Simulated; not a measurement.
# Te2W2, PBE with spin-orbit coupling: a self-consistent calculation at fixed positions

Program: an electronic-structure code (development build), plane waves with its own PAW datasets. The cell is a known structure type with other elements put in, at an estimated volume. It was generated, and needn't be a real material.

## Input

Lengths are in Å, energies in eV and positions fractional. Keys for the starting density, mixing and convergence are left out.

```yaml
crystal:
  lattice:
    - [3.89531923, 0.0, 0.0]
    - [-1.94766012, 3.37344552, 0.0]
    - [0.0, 0.0, 6.4918609]
  atoms:
    - { symbol: Te, position: [0.3333, 0.6667, 0.25] }
    - { symbol: Te, position: [0.6666, 0.3333, 0.75] }
    - { symbol: W, position: [0.0, 0.0, 0.0], spin: 1, spin_axis: [0.0, 0.0, 1.0] }
    - { symbol: W, position: [0.0, 0.0, 0.5], spin: 1, spin_axis: [0.0, 0.0, 1.0] }
kpoints:
  mp_grid: { grid: [5, 5, 3], shift: [0.0, 0.0, 0.0] }
magnetization:
  noncollinear: true
  spin_orbit: true
scf:
  occupations: { method: fermi_dirac }
hamiltonian:
  pseudopotentials: { kind: paw_fr }
  xc: pbe
basis:
  ecutwfc: 420
```

## Result

- Free energy: -34780.1511 eV per cell, -8695.0378 eV per atom (its zero depends on the PAW datasets)
- Energy extrapolated to zero smearing: -34780.0488 eV per cell
- Valence electrons: 60
- k-points at the start of the run: 30
- Spin: spinor wavefunctions
- Total spin moment of the cell: about (0.0, 0.0, 0.1) μB

Electrons near each atom are the smooth valence density's integral over a sphere (radii in Å: Te 1.40, W 1.40). The spheres may overlap, only waves up to 11 Å⁻¹ are summed, and the values aren't ionic charges. The spin moments are the program's own, under a smooth weight round each atom that overlaps its neighbours', so an atom can show some of a neighbour's spin and they needn't add up to the total.

| Atom | Electrons | Spin moment (x, y, z), μB |
|---|---|---|
| Te 1 | 14.36 | 0.00, 0.00, 0.00 |
| Te 2 | 14.36 | 0.00, 0.00, 0.00 |
| W 3 | 12.42 | 0.00, 0.00, 0.03 |
| W 4 | 12.42 | 0.00, 0.00, 0.03 |

Long-wave Fourier components of the smooth valence density, as its integral over the cell times exp(-iG·r), in electrons:

| h k l | d, Å | Re | Im |
|---|---|---|---|
| 0 1 0 | 3.373 | 6.29 | 0.00 |
| 1 0 0 | 3.373 | 6.28 | 0.00 |
| 1 -1 0 | 3.373 | 6.28 | 0.00 |
| 0 0 2 | 3.246 | -3.91 | 0.00 |
| 0 1 1 | 2.993 | 16.1 | 0.00 |
| 0 1 -1 | 2.993 | -16.1 | 0.00 |
| 1 0 1 | 2.993 | -16.1 | -0.01 |
| 1 0 -1 | 2.993 | 16.1 | 0.01 |
| 1 -1 1 | 2.993 | 16.1 | 0.01 |
| 1 -1 -1 | 2.993 | -16.1 | -0.01 |
| 0 1 2 | 2.339 | 17.6 | 0.00 |
| 0 1 -2 | 2.339 | 17.6 | 0.00 |
| 1 0 2 | 2.339 | 17.6 | 0.00 |
| 1 0 -2 | 2.339 | 17.6 | 0.00 |

This state isn't known to be the ground state.
